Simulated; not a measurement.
# Mg2Cr4O8, PBE: a self-consistent calculation at fixed positions

Program: an electronic-structure code (development build), plane waves with its own PAW datasets. The cell matches entry 9006249 of the Crystallography Open Database, at 1.037 times its volume per atom.

## Input

Lengths are in Å, energies in eV and positions fractional. Keys for the starting density, mixing and convergence are left out.

```yaml
crystal:
  lattice:
    - [0.0, 4.218322, 4.218322]
    - [4.218322, 0.0, 4.218322]
    - [4.218322, 4.218322, 0.0]
  atoms:
    - { symbol: Mg, position: [0.125, 0.125, 0.125] }
    - { symbol: Mg, position: [0.875, 0.875, 0.875] }
    - { symbol: Cr, position: [0.5, 0.5, 0.5] }
    - { symbol: Cr, position: [0.0, 0.5, 0.5] }
    - { symbol: Cr, position: [0.5, 0.5, 0.0] }
    - { symbol: Cr, position: [0.5, 0.0, 0.5] }
    - { symbol: O, position: [0.2615, 0.2615, 0.2615] }
    - { symbol: O, position: [0.2845, 0.7385, 0.7385] }
    - { symbol: O, position: [0.2615, 0.2615, 0.7155] }
    - { symbol: O, position: [0.7385, 0.2845, 0.7385] }
    - { symbol: O, position: [0.7155, 0.2615, 0.2615] }
    - { symbol: O, position: [0.7385, 0.7385, 0.7385] }
    - { symbol: O, position: [0.2615, 0.7155, 0.2615] }
    - { symbol: O, position: [0.7385, 0.7385, 0.2845] }
kpoints:
  mp_grid: { grid: [4, 4, 4], shift: [0.0, 0.0, 0.0] }
magnetization:
  spin_polarized: false
scf:
  occupations: { method: fermi_dirac }
  lower_state_search: "off"
hamiltonian:
  pseudopotentials: { kind: paw }
  xc: pbe
basis:
  ecutwfc: 420
```

## Result

- Free energy: -21904.0623 eV per cell, -1564.5759 eV per atom (its zero depends on the PAW datasets)
- Energy extrapolated to zero smearing: -21903.7082 eV per cell
- Valence electrons: 124
- k-points at the start of the run: 8
- Spin: not polarised

Electrons near each atom are the smooth valence density's integral over a sphere (radii in Å: Mg 1.40, Cr 1.40, O 0.95). The spheres may overlap, only waves up to 11 Å⁻¹ are summed, and the values aren't ionic charges.

| Atom | Electrons |
|---|---|
| Mg 1 | 9.64 |
| Mg 2 | 9.64 |
| Cr 3 | 13.97 |
| Cr 4 | 13.97 |
| Cr 5 | 13.97 |
| Cr 6 | 13.97 |
| O 7 | 5.73 |
| O 8 | 5.73 |
| O 9 | 5.73 |
| O 10 | 5.73 |
| O 11 | 5.73 |
| O 12 | 5.73 |
| O 13 | 5.73 |
| O 14 | 5.73 |

Long-wave Fourier components of the smooth valence density, as its integral over the cell times exp(-iG·r), in electrons:

| h k l | d, Å | Re | Im |
|---|---|---|---|
| 0 0 1 | 4.871 | -16.1 | 0.00 |
| 0 1 0 | 4.871 | -16.1 | 0.00 |
| 1 0 0 | 4.871 | -16.1 | 0.00 |
| 1 1 1 | 4.871 | 16.1 | 0.00 |
| 0 1 -1 | 2.983 | 14.8 | 0.00 |
| 1 0 -1 | 2.983 | 14.8 | 0.00 |
| 1 1 2 | 2.983 | -14.8 | 0.00 |
| 1 2 1 | 2.983 | -14.8 | 0.00 |
| 1 -1 0 | 2.983 | 14.8 | 0.00 |
| 2 1 1 | 2.983 | -14.8 | 0.00 |
| 0 1 2 | 2.544 | -24.8 | 0.00 |
| 0 2 1 | 2.544 | -24.8 | 0.00 |
| 1 0 2 | 2.544 | -24.8 | 0.00 |
| 1 1 -1 | 2.544 | 24.8 | 0.00 |

This state isn't known to be the ground state.
